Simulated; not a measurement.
# Ho3Ag3Si3, a composed functional: a self-consistent calculation at fixed positions

Program: an electronic-structure code (development build), plane waves with its own PAW datasets. The cell is a known structure type with other elements put in, at an estimated volume. It was generated, and needn't be a real material.

## Input

Lengths are in Å, energies in eV and positions fractional. Keys for the starting density, mixing and convergence are left out.

```yaml
crystal:
  lattice:
    - [7.02071874, 0.0, 0.0]
    - [-3.51035937, 6.08012172, 0.0]
    - [0.0, 0.0, 4.14771553]
  atoms:
    - { symbol: Ho, position: [0.5828, 0.0, 0.0] }
    - { symbol: Ho, position: [0.4172, 0.4172, 0.0] }
    - { symbol: Ho, position: [0.0, 0.5828, 0.0] }
    - { symbol: Ag, position: [0.3333, 0.6667, 0.5] }
    - { symbol: Ag, position: [0.6667, 0.3333, 0.5] }
    - { symbol: Ag, position: [0.0, 0.0, 0.0] }
    - { symbol: Si, position: [0.2459, 0.0, 0.5] }
    - { symbol: Si, position: [0.7541, 0.7541, 0.5] }
    - { symbol: Si, position: [0.0, 0.2459, 0.5] }
kpoints:
  mp_grid: { grid: [3, 3, 4], shift: [0.0, 0.0, 0.5] }
magnetization:
  spin_polarized: false
scf:
  occupations: { method: fermi_dirac }
  lower_state_search: "off"
hamiltonian:
  pseudopotentials: { kind: paw }
  xc:
    exchange: { pbe: { weight: 1.0, kappa: 0.749, mu: 0.2351 } }
    correlation: lda
basis:
  ecutwfc: 420
```

## Result

- Free energy: -59158.1929 eV per cell, -6573.1325 eV per atom (its zero depends on the PAW datasets)
- Energy extrapolated to zero smearing: -59157.1890 eV per cell
- Valence electrons: 132
- k-points at the start of the run: 8
- Spin: not polarised

Electrons near each atom are the smooth valence density's integral over a sphere (radii in Å: Ho 1.40, Ag 1.40, Si 1.40). The spheres may overlap, only waves up to 11 Å⁻¹ are summed, and the values aren't ionic charges.

| Atom | Electrons |
|---|---|
| Ho 1 | 19.07 |
| Ho 2 | 19.06 |
| Ho 3 | 19.07 |
| Ag 4 | 18.36 |
| Ag 5 | 18.36 |
| Ag 6 | 18.33 |
| Si 7 | 3.27 |
| Si 8 | 3.27 |
| Si 9 | 3.27 |

Long-wave Fourier components of the smooth valence density, as its integral over the cell times exp(-iG·r), in electrons:

| h k l | d, Å | Re | Im |
|---|---|---|---|
| 0 1 0 | 6.080 | -10.4 | 0.00 |
| 1 0 0 | 6.080 | -10.4 | 0.00 |
| 1 -1 0 | 6.080 | -10.5 | 0.00 |
| 0 0 1 | 4.148 | 27.3 | 0.00 |
| 1 1 0 | 3.510 | 22.0 | 24.7 |
| 1 -2 0 | 3.510 | 22.0 | 24.7 |
| 2 -1 0 | 3.510 | 22.0 | -24.7 |
| 0 1 1 | 3.426 | 15.1 | 0.00 |
| 0 1 -1 | 3.426 | 15.1 | 0.00 |
| 1 0 1 | 3.426 | 15.1 | 0.00 |
| 1 0 -1 | 3.426 | 15.1 | 0.00 |
| 1 -1 1 | 3.426 | 15.2 | 0.00 |
| 1 -1 -1 | 3.426 | 15.2 | 0.00 |
| 0 2 0 | 3.040 | 26.4 | 0.00 |

This state isn't known to be the ground state.
